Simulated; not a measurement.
# Pb3ISe, r2SCAN: a self-consistent calculation at fixed positions

Program: an electronic-structure code (development build), plane waves with its own PAW datasets. The cell is a known structure type with other elements put in, then strained and with its atoms displaced. It was generated, and needn't be a real material.

## Input

Lengths are in Å, energies in eV and positions fractional. Keys for the starting density, mixing and convergence are left out.

```yaml
crystal:
  lattice:
    - [5.254843, 0.02447, -0.025767]
    - [0.02447, 5.248468, -0.05001]
    - [-0.025767, -0.05001, 5.179064]
  atoms:
    - { symbol: Pb, position: [0.513718, 0.417307, 0.022072] }
    - { symbol: Pb, position: [0.015169, 0.523294, 0.407281] }
    - { symbol: Pb, position: [0.400765, 0.016978, 0.527005] }
    - { symbol: I, position: [0.995214, 0.00935, 0.997619] }
    - { symbol: Se, position: [0.531334, 0.531192, 0.527491] }
kpoints:
  mp_grid: { grid: [4, 4, 4], shift: [0.5, 0.0, 0.0] }
magnetization:
  spin_polarized: false
scf:
  occupations: { method: fermi_dirac }
  lower_state_search: "off"
hamiltonian:
  pseudopotentials: { kind: paw }
  xc: r2scan
basis:
  ecutwfc: 500
```

## Result

- Free energy: -48766.7979 eV per cell, -9753.3596 eV per atom (its zero depends on the PAW datasets)
- Energy extrapolated to zero smearing: -48766.7439 eV per cell
- Valence electrons: 75
- k-points at the start of the run: 32
- Spin: not polarised

Electrons near each atom are the smooth valence density's integral over a sphere (radii in Å: Pb 1.40, I 1.40, Se 1.40). The spheres may overlap, only waves up to 11 Å⁻¹ are summed, and the values aren't ionic charges.

| Atom | Electrons |
|---|---|
| Pb 1 | 12.09 |
| Pb 2 | 12.08 |
| Pb 3 | 12.05 |
| I 4 | 15.08 |
| Se 5 | 15.40 |

Long-wave Fourier components of the smooth valence density, as its integral over the cell times exp(-iG·r), in electrons:

| h k l | d, Å | Re | Im |
|---|---|---|---|
| 1 0 0 | 5.255 | -8.52 | -3.42 |
| 0 1 0 | 5.248 | -9.15 | -3.17 |
| 0 0 1 | 5.178 | -8.75 | -3.11 |
| 1 1 0 | 3.730 | 14.8 | -3.52 |
| 0 1 -1 | 3.721 | 14.7 | -13.3 |
| 1 0 -1 | 3.706 | 14.5 | 11.5 |
| 1 -1 0 | 3.696 | 15.8 | -10.6 |
| 1 0 1 | 3.670 | 14.5 | -2.13 |
| 0 1 1 | 3.651 | 14.3 | -2.01 |
| 1 1 -1 | 3.057 | 16.9 | 5.35 |
| 1 -1 1 | 3.018 | 17.2 | 6.29 |
| 1 -1 -1 | 2.999 | 17.0 | -2.42 |
| 1 1 1 | 2.998 | 22.0 | 12.9 |
| 2 0 0 | 2.627 | 32.8 | 0.47 |

This state isn't known to be the ground state.
